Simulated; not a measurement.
# PrSi2Au2Gd4Hg4, RPBE +U: a self-consistent calculation at fixed positions

Program: an electronic-structure code (development build), plane waves with its own PAW datasets. The cell is a stack of two films. It was generated, and needn't be a real material.

## Input

Lengths are in Å, energies in eV and positions fractional. Keys for the starting density, mixing and convergence are left out.

```yaml
crystal:
  lattice:
    - [5.591884, 0.030717, 0.027192]
    - [-0.80053, -3.930928, 0.008074]
    - [0.070721, -0.044685, 14.692443]
  atoms:
    - { symbol: Pr, position: [0.925582, 0.023011, 0.147096] }
    - { symbol: Si, position: [0.578721, 0.369549, 0.035231] }
    - { symbol: Si, position: [0.265097, 0.711657, 0.264474] }
    - { symbol: Au, position: [0.358967, 0.711341, 0.069497] }
    - { symbol: Au, position: [0.497194, 0.322811, 0.225666] }
    - { symbol: Gd, position: [0.490954, 0.389851, 0.409137] }
    - { symbol: Gd, position: [0.998688, 0.344612, 0.566696] }
    - { symbol: Gd, position: [0.506837, 0.361542, 0.723092] }
    - { symbol: Gd, position: [0.995099, 0.351661, 0.885466] }
    - { symbol: Hg, position: [0.996176, 0.82882, 0.406552] }
    - { symbol: Hg, position: [0.514499, 0.861511, 0.569066] }
    - { symbol: Hg, position: [0.998197, 0.855627, 0.733385] }
    - { symbol: Hg, position: [0.485932, 0.848041, 0.895521] }
kpoints:
  mp_grid: { grid: [4, 5, 2], shift: [0.5, 0.0, 0.0] }
magnetization:
  spin_polarized: false
scf:
  occupations: { method: fermi_dirac }
hamiltonian:
  pseudopotentials: { kind: paw }
  xc: rpbe
  hubbard:
    projectors: all-electron-ortho-atomic
    sites:
      - { species: Gd, l: f, u: 8.29, j: 0.83 }
      - { species: Pr, l: f, u: 7.62, j: 0.96 }
basis:
  ecutwfc: 420
```

## Result

- Free energy: -127206.4017 eV per cell, -9785.1078 eV per atom (its zero depends on the PAW datasets)
- Energy extrapolated to zero smearing: -127206.2737 eV per cell
- Valence electrons: 211
- k-points at the start of the run: 20
- Spin: not polarised

Electrons near each atom are the smooth valence density's integral over a sphere (radii in Å: Pr 1.40, Si 1.40, Au 1.40, Gd 1.40, Hg 1.40). The spheres may overlap, only waves up to 11 Å⁻¹ are summed, and the values aren't ionic charges.

| Atom | Electrons |
|---|---|
| Pr 1 | 10.32 |
| Si 2 | 3.81 |
| Si 3 | 3.49 |
| Au 4 | 18.18 |
| Au 5 | 18.09 |
| Gd 6 | 16.07 |
| Gd 7 | 16.00 |
| Gd 8 | 16.00 |
| Gd 9 | 15.97 |
| Hg 10 | 18.68 |
| Hg 11 | 18.73 |
| Hg 12 | 18.72 |
| Hg 13 | 18.71 |

Eigenvalues of the Hubbard occupation matrices (for one spin):

- Pr 1 4f: 0.00 0.00 0.00 0.01 0.01 0.01 0.99
- Gd 6 4f: 0.00 0.00 0.00 0.98 0.99 0.99 0.99
- Gd 7 4f: 0.00 0.00 0.00 0.99 0.99 0.99 0.99
- Gd 8 4f: 0.00 0.00 0.00 0.99 0.99 0.99 0.99
- Gd 9 4f: 0.00 0.00 0.00 0.99 0.99 0.99 0.99

Long-wave Fourier components of the smooth valence density, as its integral over the cell times exp(-iG·r), in electrons:

| h k l | d, Å | Re | Im |
|---|---|---|---|
| 0 0 1 | 14.692 | -10.5 | 14.4 |
| 0 0 2 | 7.346 | 1.32 | 0.23 |
| 1 0 0 | 5.473 | -20.5 | -8.88 |
| 1 0 1 | 5.147 | -15.8 | 3.95 |
| 1 0 -1 | 5.111 | -4.67 | -22.6 |
| 0 0 3 | 4.897 | -14.6 | -5.41 |
| 1 0 2 | 4.412 | -2.75 | 3.68 |
| 1 0 -2 | 4.367 | 0.80 | -14.2 |
| 0 1 0 | 3.926 | -2.32 | 10.3 |
| 0 1 1 | 3.799 | -5.64 | 12.1 |
| 0 1 -1 | 3.788 | 7.23 | -0.47 |
| 0 0 4 | 3.673 | -18.0 | 13.0 |
| 1 0 3 | 3.669 | -12.0 | -20.9 |
| 1 0 -3 | 3.630 | 1.82 | 10.3 |

This state isn't known to be the ground state.
